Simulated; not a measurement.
# Eu4Se7Sn2S, PBE: a self-consistent calculation at fixed positions

Program: an electronic-structure code (development build), plane waves with its own PAW datasets. The cell is a crystal's, with a point defect. It was generated, and needn't be a real material.

## Input

Lengths are in Å, energies in eV and positions fractional. Keys for the starting density, mixing and convergence are left out.

```yaml
crystal:
  lattice:
    - [7.242846, -0.270807, 0.098222]
    - [-0.274334, 7.115807, -0.14958]
    - [-2.604424, -0.06768, 7.972029]
  atoms:
    - { symbol: Eu, position: [0.734483, 0.22674, 0.048408] }
    - { symbol: Eu, position: [0.272459, 0.729277, 0.94736] }
    - { symbol: Eu, position: [0.780201, 0.204426, 0.572046] }
    - { symbol: Eu, position: [0.238575, 0.710173, 0.432532] }
    - { symbol: Se, position: [0.073192, 0.28107, 0.379984] }
    - { symbol: Se, position: [0.914935, 0.781059, 0.609502] }
    - { symbol: Se, position: [0.083676, 0.289178, 0.906782] }
    - { symbol: Se, position: [0.9091, 0.805772, 0.090751] }
    - { symbol: Se, position: [0.527446, 0.489985, 0.262721] }
    - { symbol: Se, position: [0.491103, 0.995129, 0.73905] }
    - { symbol: Sn, position: [0.27101, 0.246277, 0.193516] }
    - { symbol: Sn, position: [0.725435, 0.748103, 0.802639] }
    - { symbol: S, position: [0.48064, 0.985386, 0.246996] }
    - { symbol: Se, position: [0.527283, 0.477066, 0.735417] }
kpoints:
  mp_grid: { grid: [3, 3, 3], shift: [0.5, 0.5, 0.5] }
magnetization:
  spin_polarized: false
scf:
  occupations: { method: fermi_dirac }
  lower_state_search: "off"
hamiltonian:
  pseudopotentials: { kind: paw }
  xc: pbe
basis:
  ecutwfc: 420
```

## Result

- Free energy: -86287.8418 eV per cell, -6163.4173 eV per atom (its zero depends on the PAW datasets)
- Energy extrapolated to zero smearing: -86285.9803 eV per cell
- Valence electrons: 214
- k-points at the start of the run: 14
- Spin: not polarised

Electrons near each atom are the smooth valence density's integral over a sphere (radii in Å: Eu 1.40, Se 1.40, Sn 1.40, S 1.32). The spheres may overlap, only waves up to 11 Å⁻¹ are summed, and the values aren't ionic charges.

| Atom | Electrons |
|---|---|
| Eu 1 | 14.70 |
| Eu 2 | 14.68 |
| Eu 3 | 14.70 |
| Eu 4 | 14.69 |
| Se 5 | 15.13 |
| Se 6 | 15.11 |
| Se 7 | 15.13 |
| Se 8 | 15.09 |
| Se 9 | 15.11 |
| Se 10 | 15.12 |
| Sn 11 | 12.56 |
| Sn 12 | 12.69 |
| S 13 | 5.30 |
| Se 14 | 15.21 |

Long-wave Fourier components of the smooth valence density, as its integral over the cell times exp(-iG·r), in electrons:

| h k l | d, Å | Re | Im |
|---|---|---|---|
| 0 0 1 | 8.002 | 9.01 | 9.94 |
| 0 1 0 | 7.096 | -7.06 | -2.43 |
| 1 0 0 | 6.896 | -1.00 | 4.98 |
| 1 0 -1 | 6.226 | 23.2 | 9.17 |
| 0 1 -1 | 5.420 | 23.7 | -11.4 |
| 0 1 1 | 5.205 | -18.4 | 8.81 |
| 1 -1 0 | 5.169 | 6.65 | 12.7 |
| 1 -1 -1 | 4.788 | 6.80 | 8.98 |
| 1 1 0 | 4.749 | 13.4 | 9.32 |
| 1 0 1 | 4.589 | -25.4 | -9.90 |
| 1 1 -1 | 4.579 | -8.91 | 7.88 |
| 1 0 -2 | 4.022 | 11.0 | -3.97 |
| 1 -1 1 | 4.001 | 5.32 | -10.0 |
| 0 0 2 | 4.001 | -9.16 | -2.15 |

This state isn't known to be the ground state.
